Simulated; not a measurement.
# TeH2, PBE: a self-consistent calculation at fixed positions

Program: an electronic-structure code (development build), plane waves with its own PAW datasets. The system is an isolated atom, molecule or cluster in a periodic box.

## Input

Lengths are in Å, energies in eV and positions fractional. Keys for the starting density, mixing and convergence are left out.

```yaml
crystal:
  lattice:
    - [10.112234, 0.0, 0.0]
    - [0.0, 10.112234, 0.0]
    - [0.0, 0.0, 10.112234]
  atoms:
    - { symbol: Te, position: [0.5, 0.5, 0.5] }
    - { symbol: H, position: [0.633606852, 0.5, 0.592687151] }
    - { symbol: H, position: [0.366393148, 0.5, 0.592687151] }
kpoints:
  mp_grid: { grid: [1, 1, 1], shift: [0.0, 0.0, 0.0] }
magnetization:
  spin_polarized: false
scf:
  occupations: { method: fermi_dirac }
  lower_state_search: "off"
hamiltonian:
  pseudopotentials: { kind: paw }
  xc: pbe
basis:
  ecutwfc: 420
```

## Result

- Free energy: -7010.6689 eV per cell, -2336.8896 eV per atom (its zero depends on the PAW datasets)
- Energy extrapolated to zero smearing: -7010.6689 eV per cell
- Valence electrons: 18
- k-points at the start of the run: 1
- Spin: not polarised

Electrons near each atom are the smooth valence density's integral over a sphere (radii in Å: Te 1.40, H 0.66). The spheres may overlap, only waves up to 11 Å⁻¹ are summed, and the values aren't ionic charges.

| Atom | Electrons |
|---|---|
| Te 1 | 14.29 |
| H 2 | 0.66 |
| H 3 | 0.66 |

Long-wave Fourier components of the smooth valence density, as its integral over the cell times exp(-iG·r), in electrons:

| h k l | d, Å | Re | Im |
|---|---|---|---|
| 0 0 1 | 10.112 | -16.7 | 1.01 |
| 0 1 0 | 10.112 | -16.9 | 0.00 |
| 1 0 0 | 10.112 | -16.5 | 0.00 |
| 0 1 1 | 7.150 | 15.8 | -0.97 |
| 0 1 -1 | 7.150 | 15.8 | 0.97 |
| 1 0 1 | 7.150 | 15.4 | -0.64 |
| 1 0 -1 | 7.150 | 15.4 | 0.64 |
| 1 1 0 | 7.150 | 15.5 | 0.00 |
| 1 -1 0 | 7.150 | 15.5 | 0.00 |
| 1 1 1 | 5.838 | -14.6 | 0.62 |
| 1 1 -1 | 5.838 | -14.6 | -0.62 |
| 1 -1 1 | 5.838 | -14.6 | 0.62 |
| 1 -1 -1 | 5.838 | -14.6 | -0.62 |
| 0 0 2 | 5.056 | 13.6 | -1.50 |

This state isn't known to be the ground state.
